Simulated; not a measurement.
# Y4As4O16S, a composed functional: a self-consistent calculation at fixed positions

Program: an electronic-structure code (development build), plane waves with its own PAW datasets. The cell is a crystal's, with a point defect. It was generated, and needn't be a real material.

## Input

Lengths are in Å, energies in eV and positions fractional. Keys for the starting density, mixing and convergence are left out.

```yaml
crystal:
  lattice:
    - [-7.277523, 0.122342, 6.457834]
    - [3.670908, -3.564204, 3.197017]
    - [3.653175, 3.65108, 3.311989]
  atoms:
    - { symbol: "Y", position: [0.989684, 0.01093, 0.970106] }
    - { symbol: "Y", position: [0.511802, 0.52349, 0.483216] }
    - { symbol: "Y", position: [0.122028, 0.613823, 0.618255] }
    - { symbol: "Y", position: [0.628132, 0.110463, 0.132733] }
    - { symbol: As, position: [0.27285, 0.261483, 0.251278] }
    - { symbol: As, position: [0.753721, 0.747985, 0.746529] }
    - { symbol: As, position: [0.368233, 0.882062, 0.865703] }
    - { symbol: As, position: [0.866372, 0.386604, 0.371743] }
    - { symbol: O, position: [0.151199, 0.984631, 0.329135] }
    - { symbol: O, position: [0.648814, 0.478609, 0.808824] }
    - { symbol: O, position: [0.345472, 0.697374, 0.675105] }
    - { symbol: O, position: [0.872686, 0.203243, 0.188569] }
    - { symbol: O, position: [0.160063, 0.315712, 0.969511] }
    - { symbol: O, position: [0.645925, 0.822805, 0.469226] }
    - { symbol: O, position: [0.18952, 0.876485, 0.860554] }
    - { symbol: O, position: [0.689321, 0.341761, 0.3701] }
    - { symbol: O, position: [0.47395, 0.153276, 0.785946] }
    - { symbol: O, position: [0.967108, 0.656146, 0.298706] }
    - { symbol: O, position: [0.43204, 0.288626, 0.25785] }
    - { symbol: O, position: [0.929045, 0.800234, 0.756692] }
    - { symbol: O, position: [0.477848, 0.805262, 0.142309] }
    - { symbol: O, position: [0.974948, 0.287893, 0.646394] }
    - { symbol: O, position: [0.256065, 0.449095, 0.43942] }
    - { symbol: O, position: [0.776222, 0.961463, 0.920465] }
    - { symbol: S, position: [0.015871, 0.471568, 0.10979] }
kpoints:
  mp_grid: { grid: [2, 3, 3], shift: [0.5, 0.5, 0.5] }
magnetization:
  spin_polarized: false
scf:
  occupations: { method: cold, width: 0.0354 }
  lower_state_search: "off"
hamiltonian:
  pseudopotentials: { kind: paw }
  xc: { exchange: { pbe: 0.53, rpbe: 0.47 }, correlation: lyp }
basis:
  ecutwfc: 420
```

## Result

- Free energy: -44851.4526 eV per cell, -1794.0581 eV per atom (its zero depends on the PAW datasets)
- Energy extrapolated to zero smearing: -44851.4538 eV per cell
- Valence electrons: 206
- k-points at the start of the run: 9
- Spin: not polarised

Electrons near each atom are the smooth valence density's integral over a sphere (radii in Å: Y 1.40, As 1.40, O 0.95, S 1.32). The spheres may overlap, only waves up to 11 Å⁻¹ are summed, and the values aren't ionic charges.

| Atom | Electrons |
|---|---|
| Y 1 | 9.19 |
| Y 2 | 9.01 |
| Y 3 | 8.95 |
| Y 4 | 8.89 |
| As 5 | 15.86 |
| As 6 | 15.48 |
| As 7 | 15.40 |
| As 8 | 15.98 |
| O 9 | 5.62 |
| O 10 | 5.72 |
| O 11 | 5.70 |
| O 12 | 5.77 |
| O 13 | 5.67 |
| O 14 | 5.76 |
| O 15 | 5.74 |
| O 16 | 5.79 |
| O 17 | 5.69 |
| O 18 | 5.81 |
| O 19 | 5.99 |
| O 20 | 5.85 |
| O 21 | 5.71 |
| O 22 | 5.72 |
| O 23 | 5.68 |
| O 24 | 5.73 |
| S 25 | 5.65 |

Long-wave Fourier components of the smooth valence density, as the integral over the cell of the density times exp(-iG·r), in electrons:

| h k l | d, Å | Re | Im |
|---|---|---|---|
| 1 0 0 | 9.659 | 4.86 | 0.65 |
| 0 0 1 | 5.852 | 0.18 | -1.27 |
| 0 1 0 | 5.737 | -3.42 | -1.51 |
| 1 -1 0 | 5.144 | -2.24 | 1.70 |
| 1 0 -1 | 5.118 | 3.96 | -2.74 |
| 1 0 1 | 4.899 | -2.60 | -6.85 |
| 0 1 1 | 4.864 | -8.42 | 13.0 |
| 2 0 0 | 4.829 | -6.96 | 11.9 |
| 1 1 0 | 4.745 | -10.3 | -7.11 |
| 1 -1 -1 | 4.567 | -2.10 | -2.56 |
| 1 1 1 | 4.151 | -0.89 | 5.09 |
| 2 -1 0 | 3.874 | -3.56 | 2.83 |
| 2 0 -1 | 3.818 | 1.95 | 6.59 |
| 2 -1 -1 | 3.650 | 84.5 | -6.39 |

This state isn't known to be the ground state.
